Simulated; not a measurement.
# Si4Ta4Rh4B, PBE: a self-consistent calculation at fixed positions

Program: an electronic-structure code (development build), plane waves with its own PAW datasets. The cell is a crystal's, with a point defect. It was generated, and needn't be a real material.

## Input

Lengths are in Å, energies in eV and positions fractional. Keys for the starting density, mixing and convergence are left out.

```yaml
crystal:
  lattice:
    - [6.435459, 0.023704, 0.097595]
    - [0.013952, 3.770025, 0.042548]
    - [0.111883, 0.082869, 7.490119]
  atoms:
    - { symbol: Si, position: [0.749207, 0.297109, 0.617264] }
    - { symbol: Si, position: [0.745939, 0.732111, 0.148968] }
    - { symbol: Si, position: [0.318499, 0.315245, 0.872903] }
    - { symbol: Si, position: [0.202541, 0.747597, 0.376558] }
    - { symbol: Ta, position: [0.031259, 0.299223, 0.161077] }
    - { symbol: Ta, position: [0.495662, 0.71722, 0.680021] }
    - { symbol: Ta, position: [0.520474, 0.225056, 0.323669] }
    - { symbol: Ta, position: [0.966186, 0.735712, 0.819303] }
    - { symbol: Rh, position: [0.107419, 0.267982, 0.563588] }
    - { symbol: Rh, position: [0.375792, 0.832617, 0.065931] }
    - { symbol: Rh, position: [0.634901, 0.230839, 0.935171] }
    - { symbol: Rh, position: [0.840918, 0.757095, 0.44729] }
    - { symbol: B, position: [0.571775, 0.725555, 0.406684] }
kpoints:
  mp_grid: { grid: [3, 5, 3], shift: [0.5, 0.5, 0.0] }
magnetization:
  spin_polarized: false
scf:
  occupations: { method: fermi_dirac }
  lower_state_search: "off"
hamiltonian:
  pseudopotentials: { kind: paw }
  xc: pbe
basis:
  ecutwfc: 420
```

## Result

- Free energy: -68042.0033 eV per cell, -5234.0003 eV per atom (its zero depends on the PAW datasets)
- Energy extrapolated to zero smearing: -68041.8966 eV per cell
- Valence electrons: 139
- k-points at the start of the run: 23
- Spin: not polarised

Electrons near each atom are the smooth valence density's integral over a sphere (radii in Å: Si 1.40, Ta 1.40, Rh 1.40, B 1.15). The spheres may overlap, only waves up to 11 Å⁻¹ are summed, and the values aren't ionic charges.

| Atom | Electrons |
|---|---|
| Si 1 | 4.51 |
| Si 2 | 4.11 |
| Si 3 | 4.36 |
| Si 4 | 3.95 |
| Ta 5 | 11.15 |
| Ta 6 | 11.62 |
| Ta 7 | 11.74 |
| Ta 8 | 11.02 |
| Rh 9 | 16.64 |
| Rh 10 | 16.71 |
| Rh 11 | 16.84 |
| Rh 12 | 17.30 |
| B 13 | 4.21 |

Long-wave Fourier components of the smooth valence density, as its integral over the cell times exp(-iG·r), in electrons:

| h k l | d, Å | Re | Im |
|---|---|---|---|
| 0 0 1 | 7.486 | -2.33 | -0.13 |
| 1 0 0 | 6.433 | -4.00 | 6.80 |
| 1 0 1 | 4.953 | -19.3 | -1.78 |
| 1 0 -1 | 4.808 | -14.8 | -6.54 |
| 0 1 0 | 3.769 | 1.32 | 0.77 |
| 0 0 2 | 3.743 | 17.1 | -0.46 |
| 0 1 1 | 3.397 | 2.24 | -7.77 |
| 0 1 -1 | 3.337 | 9.75 | 0.47 |
| 1 0 2 | 3.278 | -20.8 | -2.63 |
| 1 1 0 | 3.262 | -11.3 | -3.99 |
| 1 -1 0 | 3.242 | -4.14 | 1.11 |
| 2 0 0 | 3.217 | 20.0 | -3.03 |
| 1 0 -2 | 3.194 | 23.0 | 6.95 |
| 1 1 1 | 3.029 | 16.8 | 4.86 |

This state isn't known to be the ground state.
